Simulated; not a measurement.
# Hf4O8, a composed functional: a self-consistent calculation at fixed positions

Program: an electronic-structure code (development build), plane waves with its own PAW datasets. The cell is a slab in vacuum. It was generated, and needn't be a real material.

## Input

Lengths are in Å, energies in eV and positions fractional. Keys for the starting density, mixing and convergence are left out.

```yaml
crystal:
  lattice:
    - [5.264296, 0.0, 0.0]
    - [-0.739087, -5.356078, 0.0]
    - [0.0, 0.0, 16.680538]
  atoms:
    - { symbol: Hf, position: [0.251198, 0.22124, 0.217077] }
    - { symbol: Hf, position: [0.698188, 0.306424, 0.065882] }
    - { symbol: Hf, position: [0.737785, 0.765008, 0.2126] }
    - { symbol: Hf, position: [0.27301, 0.770485, 0.058203] }
    - { symbol: O, position: [0.075854, 0.322059, 0.023788] }
    - { symbol: O, position: [0.919126, 0.161656, 0.162499] }
    - { symbol: O, position: [0.900734, 0.641519, 0.115191] }
    - { symbol: O, position: [0.073185, 0.830651, 0.28186] }
    - { symbol: O, position: [0.413496, 0.491084, 0.153523] }
    - { symbol: O, position: [0.490807, 0.007968, 0.29416] }
    - { symbol: O, position: [0.555216, 0.56, 0.302261] }
    - { symbol: O, position: [0.410239, 0.981938, 0.14123] }
kpoints:
  mp_grid: { grid: [4, 4, 1], shift: [0.0, 0.5, 0.0] }
magnetization:
  spin_polarized: false
scf:
  occupations: { method: fermi_dirac }
  lower_state_search: "off"
hamiltonian:
  pseudopotentials: { kind: paw }
  xc: { exchange: { rpw86: 0.29, pbe: 0.71 }, correlation: pbe }
basis:
  ecutwfc: 420
```

## Result

- Free energy: -67524.4112 eV per cell, -5627.0343 eV per atom (its zero depends on the PAW datasets)
- Energy extrapolated to zero smearing: -67524.2896 eV per cell
- Valence electrons: 152
- k-points at the start of the run: 8
- Spin: not polarised

Electrons near each atom are the smooth valence density's integral over a sphere (radii in Å: Hf 1.40, O 0.95). The spheres may overlap, only waves up to 11 Å⁻¹ are summed, and the values aren't ionic charges.

| Atom | Electrons |
|---|---|
| Hf 1 | 24.33 |
| Hf 2 | 23.82 |
| Hf 3 | 24.20 |
| Hf 4 | 23.95 |
| O 5 | 5.53 |
| O 6 | 5.75 |
| O 7 | 5.77 |
| O 8 | 5.47 |
| O 9 | 5.79 |
| O 10 | 5.38 |
| O 11 | 5.46 |
| O 12 | 5.83 |

Long-wave Fourier components of the smooth valence density, as its integral over the cell times exp(-iG·r), in electrons:

| h k l | d, Å | Re | Im |
|---|---|---|---|
| 0 0 1 | 16.680 | 74.0 | -106 |
| 0 0 2 | 8.340 | -23.8 | -69.4 |
| 0 0 3 | 5.560 | -12.2 | -6.05 |
| 0 1 0 | 5.356 | 1.25 | 3.03 |
| 1 0 0 | 5.215 | -13.0 | -4.18 |
| 0 1 1 | 5.100 | -2.08 | -9.94 |
| 0 1 -1 | 5.100 | -11.1 | 2.87 |
| 1 0 1 | 4.977 | -3.33 | 7.87 |
| 1 0 -1 | 4.977 | -1.33 | -13.5 |
| 0 1 2 | 4.507 | -17.7 | -2.18 |
| 0 1 -2 | 4.507 | -10.9 | -8.75 |
| 1 0 2 | 4.422 | 5.44 | 0.34 |
| 1 0 -2 | 4.422 | 3.30 | -4.51 |
| 0 0 4 | 4.170 | 20.8 | -16.9 |

This state isn't known to be the ground state.
